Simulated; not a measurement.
# Pt2HgPb, r2SCAN: a self-consistent calculation at fixed positions

Program: an electronic-structure code (development build), plane waves with its own PAW datasets. The cell is a known structure type with other elements put in, then strained and with its atoms displaced. It was generated, and needn't be a real material.

## Input

Lengths are in Å, energies in eV and positions fractional. Keys for the starting density, mixing and convergence are left out.

```yaml
crystal:
  lattice:
    - [3.171165, -0.001156, -0.054919]
    - [-0.001156, 3.166431, 0.019238]
    - [-0.137108, 0.048029, 7.978741]
  atoms:
    - { symbol: Pt, position: [0.599026, 0.461432, 0.2139] }
    - { symbol: Pt, position: [0.484307, 0.504383, 0.780732] }
    - { symbol: Hg, position: [0.978682, 0.000721, 0.992774] }
    - { symbol: Pb, position: [0.042707, 0.938433, 0.483096] }
kpoints:
  mp_grid: { grid: [6, 6, 3], shift: [0.5, 0.0, 0.0] }
magnetization:
  spin_polarized: false
scf:
  occupations: { method: fermi_dirac, width: 0.0178 }
  lower_state_search: "off"
hamiltonian:
  pseudopotentials: { kind: paw }
  xc: r2scan
basis:
  ecutwfc: 500
```

## Result

- Free energy: -50821.6593 eV per cell, -12705.4148 eV per atom (its zero depends on the PAW datasets)
- Energy extrapolated to zero smearing: -50821.6579 eV per cell
- Valence electrons: 70
- k-points at the start of the run: 54
- Spin: not polarised

Electrons near each atom are the smooth valence density's integral over a sphere (radii in Å: Pt 1.40, Hg 1.40, Pb 1.40). The spheres may overlap, only waves up to 11 Å⁻¹ are summed, and the values aren't ionic charges.

| Atom | Electrons |
|---|---|
| Pt 1 | 16.92 |
| Pt 2 | 16.86 |
| Hg 3 | 18.76 |
| Pb 4 | 12.01 |

Long-wave Fourier components of the smooth valence density, as its integral over the cell times exp(-iG·r), in electrons:

| h k l | d, Å | Re | Im |
|---|---|---|---|
| 0 0 1 | 7.975 | 13.0 | -0.37 |
| 0 0 2 | 3.987 | -0.27 | 2.55 |
| 1 0 0 | 3.170 | -0.12 | 5.22 |
| 0 1 0 | 3.166 | -2.19 | 0.48 |
| 1 0 -1 | 2.981 | -5.80 | 7.05 |
| 0 1 1 | 2.955 | -1.37 | -3.86 |
| 0 1 -1 | 2.931 | 3.66 | -2.78 |
| 1 0 1 | 2.911 | 7.97 | 2.57 |
| 0 0 3 | 2.658 | -6.41 | -1.07 |
| 1 0 -2 | 2.524 | 28.3 | -6.10 |
| 0 1 2 | 2.494 | 30.4 | 6.39 |
| 0 1 -2 | 2.465 | 32.9 | 1.31 |
| 1 0 2 | 2.441 | 32.6 | -2.00 |
| 1 -1 0 | 2.241 | 25.8 | -6.76 |

This state isn't known to be the ground state.
